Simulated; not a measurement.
# FeKF15Cl4, r2SCAN: a self-consistent calculation at fixed positions

Program: an electronic-structure code (development build), plane waves with its own PAW datasets. The cell is a stack of two films. It was generated, and needn't be a real material.

## Input

Lengths are in Å, energies in eV and positions fractional. Keys for the starting density, mixing and convergence are left out.

```yaml
crystal:
  lattice:
    - [4.437376, -0.054655, 0.072807]
    - [0.075382, -5.791571, -0.130471]
    - [0.208449, 0.270835, 12.548665]
  atoms:
    - { symbol: Fe, position: [0.59573, 0.28808, 0.060001] }
    - { symbol: K, position: [0.088077, 0.810446, 0.060261] }
    - { symbol: F, position: [0.552553, 0.536508, 0.173128] }
    - { symbol: F, position: [0.548571, 0.068632, 0.171027] }
    - { symbol: F, position: [0.071549, 0.303737, 0.058554] }
    - { symbol: Cl, position: [0.695281, 0.400055, 0.661554] }
    - { symbol: Cl, position: [0.217168, 0.889209, 0.789384] }
    - { symbol: Cl, position: [0.431922, 0.391562, 0.282683] }
    - { symbol: Cl, position: [0.958022, 0.896885, 0.39662] }
    - { symbol: F, position: [0.424686, 0.399153, 0.561384] }
    - { symbol: F, position: [0.884103, 0.866925, 0.885816] }
    - { symbol: F, position: [0.70459, 0.39847, 0.944739] }
    - { symbol: F, position: [0.227016, 0.886648, 0.503811] }
    - { symbol: F, position: [0.656279, 0.637103, 0.650137] }
    - { symbol: F, position: [0.153163, 0.649052, 0.793686] }
    - { symbol: F, position: [0.456061, 0.102963, 0.271705] }
    - { symbol: F, position: [0.946522, 0.171314, 0.430443] }
    - { symbol: F, position: [0.947061, 0.631798, 0.415344] }
    - { symbol: F, position: [0.439612, 0.686151, 0.269584] }
    - { symbol: F, position: [0.194643, 0.187864, 0.810967] }
    - { symbol: F, position: [0.669805, 0.130183, 0.640376] }
kpoints:
  mp_grid: { grid: [4, 3, 2], shift: [0.0, 0.0, 0.0] }
magnetization:
  spin_polarized: false
scf:
  occupations: { method: methfessel_paxton, width: 0.1331 }
  lower_state_search: "off"
hamiltonian:
  pseudopotentials: { kind: paw }
  xc: r2scan
basis:
  ecutwfc: 500
```

## Result

- Free energy: -22467.5567 eV per cell, -1069.8837 eV per atom (its zero depends on the PAW datasets)
- Energy extrapolated to zero smearing: -22467.5565 eV per cell
- Valence electrons: 158
- k-points at the start of the run: 14
- Spin: not polarised

Electrons near each atom are the smooth valence density's integral over a sphere (radii in Å: Fe 1.40, K 1.40, F 0.96, Cl 1.28). The spheres may overlap, only waves up to 11 Å⁻¹ are summed, and the values aren't ionic charges.

| Atom | Electrons |
|---|---|
| Fe 1 | 16.33 |
| K 2 | 7.82 |
| F 3 | 6.95 |
| F 4 | 7.01 |
| F 5 | 6.68 |
| Cl 6 | 8.60 |
| Cl 7 | 7.77 |
| Cl 8 | 7.21 |
| Cl 9 | 7.40 |
| F 10 | 6.66 |
| F 11 | 6.66 |
| F 12 | 6.77 |
| F 13 | 6.59 |
| F 14 | 7.08 |
| F 15 | 7.02 |
| F 16 | 7.06 |
| F 17 | 6.77 |
| F 18 | 6.83 |
| F 19 | 6.88 |
| F 20 | 6.69 |
| F 21 | 6.83 |

Long-wave Fourier components of the smooth valence density, as its integral over the cell times exp(-iG·r), in electrons:

| h k l | d, Å | Re | Im |
|---|---|---|---|
| 0 0 1 | 12.534 | 7.22 | -8.39 |
| 0 0 2 | 6.267 | 0.82 | -9.49 |
| 0 1 0 | 5.786 | -4.69 | -12.8 |
| 0 1 -1 | 5.345 | 2.22 | -12.6 |
| 0 1 1 | 5.166 | -9.62 | -13.0 |
| 1 0 0 | 4.434 | -14.3 | 5.15 |
| 0 1 -2 | 4.349 | 16.8 | -23.6 |
| 1 0 1 | 4.226 | -4.03 | 21.6 |
| 0 0 3 | 4.178 | 0.12 | -11.4 |
| 0 1 2 | 4.160 | -19.7 | 0.56 |
| 1 0 -1 | 4.137 | -3.51 | -14.2 |
| 1 0 2 | 3.679 | 34.3 | 46.2 |
| 1 1 0 | 3.565 | 28.2 | 12.1 |
| 1 0 -2 | 3.563 | 8.26 | -23.5 |

This state isn't known to be the ground state.
